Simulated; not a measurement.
# S2Ti2O6, a composed functional +U: a self-consistent calculation at fixed positions

Program: an electronic-structure code (development build), plane waves with its own PAW datasets. The cell is a known structure type with other elements put in, then strained and with its atoms displaced. It was generated, and needn't be a real material.

## Input

Lengths are in Å, energies in eV and positions fractional. Keys for the starting density, mixing and convergence are left out.

```yaml
crystal:
  lattice:
    - [0.079411, 5.301348, 0.085061]
    - [5.363152, 0.079411, -0.028264]
    - [2.741285, 2.630179, -3.718681]
  atoms:
    - { symbol: S, position: [0.753334, 0.243518, 0.486005] }
    - { symbol: S, position: [0.25303, 0.755816, 0.487037] }
    - { symbol: Ti, position: [0.991806, 0.995108, 0.008161] }
    - { symbol: Ti, position: [0.49049, 0.50426, 0.011756] }
    - { symbol: O, position: [0.235068, 0.262152, 0.511926] }
    - { symbol: O, position: [0.738502, 0.757316, 0.509656] }
    - { symbol: O, position: [0.744749, 0.237323, 0.002272] }
    - { symbol: O, position: [0.234914, 0.26429, 0.998716] }
    - { symbol: O, position: [0.301911, 0.778942, 0.96948] }
    - { symbol: O, position: [0.77194, 0.735776, 0.999987] }
kpoints:
  mp_grid: { grid: [4, 4, 5], shift: [0.0, 0.5, 0.0] }
magnetization:
  spin_polarized: false
scf:
  occupations: { method: fermi_dirac }
  lower_state_search: "off"
hamiltonian:
  pseudopotentials: { kind: paw }
  xc: { exchange: r2scan, correlation: pbesol }
  hubbard: { projectors: atomic, sites: [{ species: Ti, l: d, u_eff: 2.64 }] }
basis:
  ecutwfc: 500
```

## Result

- Free energy: -10241.5654 eV per cell, -1024.1565 eV per atom (its zero depends on the PAW datasets)
- Energy extrapolated to zero smearing: -10241.4921 eV per cell
- Valence electrons: 72
- k-points at the start of the run: 40
- Spin: not polarised

Electrons near each atom are the smooth valence density's integral over a sphere (radii in Å: S 1.32, Ti 1.40, O 0.95). The spheres may overlap, only waves up to 11 Å⁻¹ are summed, and the values aren't ionic charges.

| Atom | Electrons |
|---|---|
| S 1 | 4.67 |
| S 2 | 4.67 |
| Ti 3 | 12.59 |
| Ti 4 | 12.73 |
| O 5 | 5.74 |
| O 6 | 5.73 |
| O 7 | 5.73 |
| O 8 | 5.67 |
| O 9 | 5.79 |
| O 10 | 5.71 |

Eigenvalues of the Hubbard occupation matrices (for one spin):

- Ti 3 3d: 0.28 0.29 0.29 0.50 0.51
- Ti 4 3d: 0.27 0.30 0.31 0.49 0.53

Long-wave Fourier components of the smooth valence density, as its integral over the cell times exp(-iG·r), in electrons:

| h k l | d, Å | Re | Im |
|---|---|---|---|
| 1 0 0 | 4.393 | -0.53 | 0.19 |
| 0 1 1 | 4.383 | -0.65 | 0.65 |
| 0 1 0 | 4.336 | 0.55 | 0.45 |
| 1 0 1 | 4.261 | 0.42 | 0.18 |
| 1 1 1 | 3.826 | 19.8 | -1.88 |
| 0 0 1 | 3.745 | 19.8 | 0.02 |
| 1 -1 0 | 3.713 | 19.6 | 3.22 |
| 1 1 0 | 2.697 | 8.09 | -0.88 |
| 0 2 1 | 2.681 | 8.51 | -1.93 |
| 1 -1 -1 | 2.678 | 8.56 | 0.69 |
| 1 1 2 | 2.656 | 8.37 | 0.58 |
| 2 0 1 | 2.649 | 9.00 | 3.55 |
| 1 -1 1 | 2.598 | 7.97 | -0.55 |
| 1 2 1 | 2.307 | 2.37 | 0.34 |

This state isn't known to be the ground state.
